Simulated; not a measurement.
# Fe2Ti2O6, PBE +U: a self-consistent calculation at fixed positions

Program: an electronic-structure code (development build), plane waves with its own PAW datasets. The cell matches entry 9000910 of the Crystallography Open Database, at 0.970 times its volume per atom.

## Input

Lengths are in Å, energies in eV and positions fractional. Keys for the starting density, mixing and convergence are left out.

```yaml
crystal:
  lattice:
    - [2.54468948, 1.46918052, 4.69387604]
    - [-2.54468948, 1.46918052, 4.69387604]
    - [0.0, -2.93835114, 4.69387604]
  atoms:
    - { symbol: Fe, position: [0.35732, 0.35732, 0.35732] }
    - { symbol: Fe, position: [0.64268, 0.64268, 0.64268] }
    - { symbol: Ti, position: [0.14748, 0.14748, 0.14748] }
    - { symbol: Ti, position: [0.85252, 0.85252, 0.85252] }
    - { symbol: O, position: [0.56342, 0.95099, 0.21984] }
    - { symbol: O, position: [0.21984, 0.56342, 0.95099] }
    - { symbol: O, position: [0.95099, 0.21984, 0.56342] }
    - { symbol: O, position: [0.43658, 0.04901, 0.78016] }
    - { symbol: O, position: [0.78016, 0.43658, 0.04901] }
    - { symbol: O, position: [0.04901, 0.78016, 0.43658] }
  symmetry: { detect: false, time_reversal: true }
kpoints:
  mp_grid: { grid: [4, 4, 4], shift: [0.0, 0.0, 0.0] }
magnetization:
  spin_polarized: true
scf:
  occupations: { method: fermi_dirac }
  lower_state_search: "off"
hamiltonian:
  pseudopotentials: { kind: paw }
  xc: pbe
  hubbard:
    projectors: all-electron-ortho-atomic
    sites:
      - { species: Fe, l: d, u: 6.8, j: 0.88 }
      - { species: Ti, l: d, u: 5.39, j: 0.77 }
basis:
  ecutwfc: 420
```

## Result

- Free energy: -17361.5226 eV per cell, -1736.1523 eV per atom (its zero depends on the PAW datasets)
- Energy extrapolated to zero smearing: -17361.5226 eV per cell
- Valence electrons: 92
- k-points at the start of the run: 36
- Spin: collinear
- Total spin moment of the cell: about 0.0 μB

Electrons near each atom are the smooth valence density's integral over a sphere (radii in Å: Fe 1.40, Ti 1.40, O 0.95). The spheres may overlap, only waves up to 11 Å⁻¹ are summed, and the values aren't ionic charges. The spin moments are the program's own, from other spheres that don't overlap.

| Atom | Electrons | Spin moment, μB |
|---|---|---|
| Fe 1 | 15.37 | -3.42 |
| Fe 2 | 15.37 | 3.42 |
| Ti 3 | 12.00 | 0.01 |
| Ti 4 | 12.00 | -0.01 |
| O 5 | 5.79 | 0.01 |
| O 6 | 5.79 | 0.00 |
| O 7 | 5.79 | 0.00 |
| O 8 | 5.79 | -0.01 |
| O 9 | 5.79 | 0.00 |
| O 10 | 5.79 | 0.00 |

Long-wave Fourier components of the smooth valence density, as its integral over the cell times exp(-iG·r), in electrons:

| h k l | d, Å | Re | Im |
|---|---|---|---|
| 1 1 1 | 4.694 | 3.81 | 0.00 |
| 0 1 0 | 4.206 | -3.43 | 0.00 |
| 1 0 0 | 4.206 | -3.45 | 0.00 |
| 0 0 1 | 4.206 | -3.43 | 0.00 |
| 1 1 0 | 3.736 | -13.2 | 0.00 |
| 0 1 1 | 3.736 | -13.2 | 0.00 |
| 1 0 1 | 3.736 | -13.3 | 0.00 |
| 1 2 1 | 2.751 | -28.2 | 0.00 |
| 2 1 1 | 2.751 | -28.5 | 0.00 |
| 1 1 2 | 2.751 | -28.4 | 0.00 |
| 0 1 -1 | 2.545 | 21.3 | 0.00 |
| 1 0 -1 | 2.545 | 21.2 | 0.00 |
| 1 -1 0 | 2.545 | 21.3 | 0.00 |
| 2 2 1 | 2.373 | 2.33 | 0.00 |

This state isn't known to be the ground state.
